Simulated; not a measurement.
# Sc4Pt6Si4, LDA: a self-consistent calculation at fixed positions

Program: an electronic-structure code (development build), plane waves with its own PAW datasets. The cell is disordered. It was generated, and needn't be a real material.

## Input

Lengths are in Å, energies in eV and positions fractional. Keys for the starting density, mixing and convergence are left out.

```yaml
crystal:
  lattice:
    - [6.248659, -0.206506, 1.307901]
    - [-0.990843, 6.155425, -0.145472]
    - [0.33687, -0.459785, 5.960149]
  atoms:
    - { symbol: Sc, position: [0.702045, 0.610994, 0.543933] }
    - { symbol: Sc, position: [0.910117, 0.920636, 0.192145] }
    - { symbol: Sc, position: [0.111326, 0.511154, 0.236906] }
    - { symbol: Sc, position: [0.581738, 0.585251, 0.045138] }
    - { symbol: Pt, position: [0.231682, 0.574416, 0.697587] }
    - { symbol: Pt, position: [0.155535, 0.18574, 0.82534] }
    - { symbol: Pt, position: [0.836356, 0.230192, 0.536412] }
    - { symbol: Pt, position: [0.480688, 0.946203, 0.584663] }
    - { symbol: Pt, position: [0.32494, 0.864234, 0.996697] }
    - { symbol: Pt, position: [0.741369, 0.964309, 0.837155] }
    - { symbol: Si, position: [0.40467, 0.348927, 0.391375] }
    - { symbol: Si, position: [0.558021, 0.069502, 0.214053] }
    - { symbol: Si, position: [0.168394, 0.9891, 0.464623] }
    - { symbol: Si, position: [0.827768, 0.307551, 0.025012] }
kpoints:
  mp_grid: { grid: [3, 3, 3], shift: [0.0, 0.0, 0.0] }
magnetization:
  spin_polarized: false
scf:
  occupations: { method: tetrahedron }
  lower_state_search: "off"
hamiltonian:
  pseudopotentials: { kind: paw }
  xc: lda
basis:
  ecutwfc: 420
```

## Result

- Free energy: -84263.5522 eV per cell, -6018.8252 eV per atom (its zero depends on the PAW datasets)
- Valence electrons: 168
- k-points at the start of the run: 14
- Spin: not polarised

Electrons near each atom are the smooth valence density's integral over a sphere (radii in Å: Sc 1.40, Pt 1.40, Si 1.40). The spheres may overlap, only waves up to 11 Å⁻¹ are summed, and the values aren't ionic charges.

| Atom | Electrons |
|---|---|
| Sc 1 | 9.89 |
| Sc 2 | 10.01 |
| Sc 3 | 9.83 |
| Sc 4 | 9.87 |
| Pt 5 | 17.22 |
| Pt 6 | 17.30 |
| Pt 7 | 17.23 |
| Pt 8 | 17.60 |
| Pt 9 | 17.51 |
| Pt 10 | 17.67 |
| Si 11 | 3.90 |
| Si 12 | 4.49 |
| Si 13 | 3.78 |
| Si 14 | 4.01 |

Long-wave Fourier components of the smooth valence density, as its integral over the cell times exp(-iG·r), in electrons:

| h k l | d, Å | Re | Im |
|---|---|---|---|
| 0 1 0 | 6.109 | 21.2 | 7.27 |
| 1 0 0 | 6.075 | -3.08 | -3.52 |
| 0 0 1 | 5.769 | -0.34 | 30.0 |
| 1 0 1 | 4.818 | 8.79 | -20.6 |
| 1 -1 0 | 4.730 | -15.1 | 36.0 |
| 0 1 -1 | 4.328 | 4.55 | 1.01 |
| 1 -1 1 | 4.181 | -5.44 | -5.37 |
| 0 1 1 | 4.072 | 14.3 | 24.6 |
| 1 1 0 | 3.981 | -0.88 | -11.0 |
| 1 0 -1 | 3.747 | -6.56 | -7.26 |
| 1 1 1 | 3.481 | 8.40 | -8.94 |
| 1 -1 -1 | 3.292 | 34.8 | 0.47 |
| 1 1 -1 | 3.104 | -0.67 | 4.93 |
| 0 2 0 | 3.054 | 19.9 | -3.18 |

This state isn't known to be the ground state.
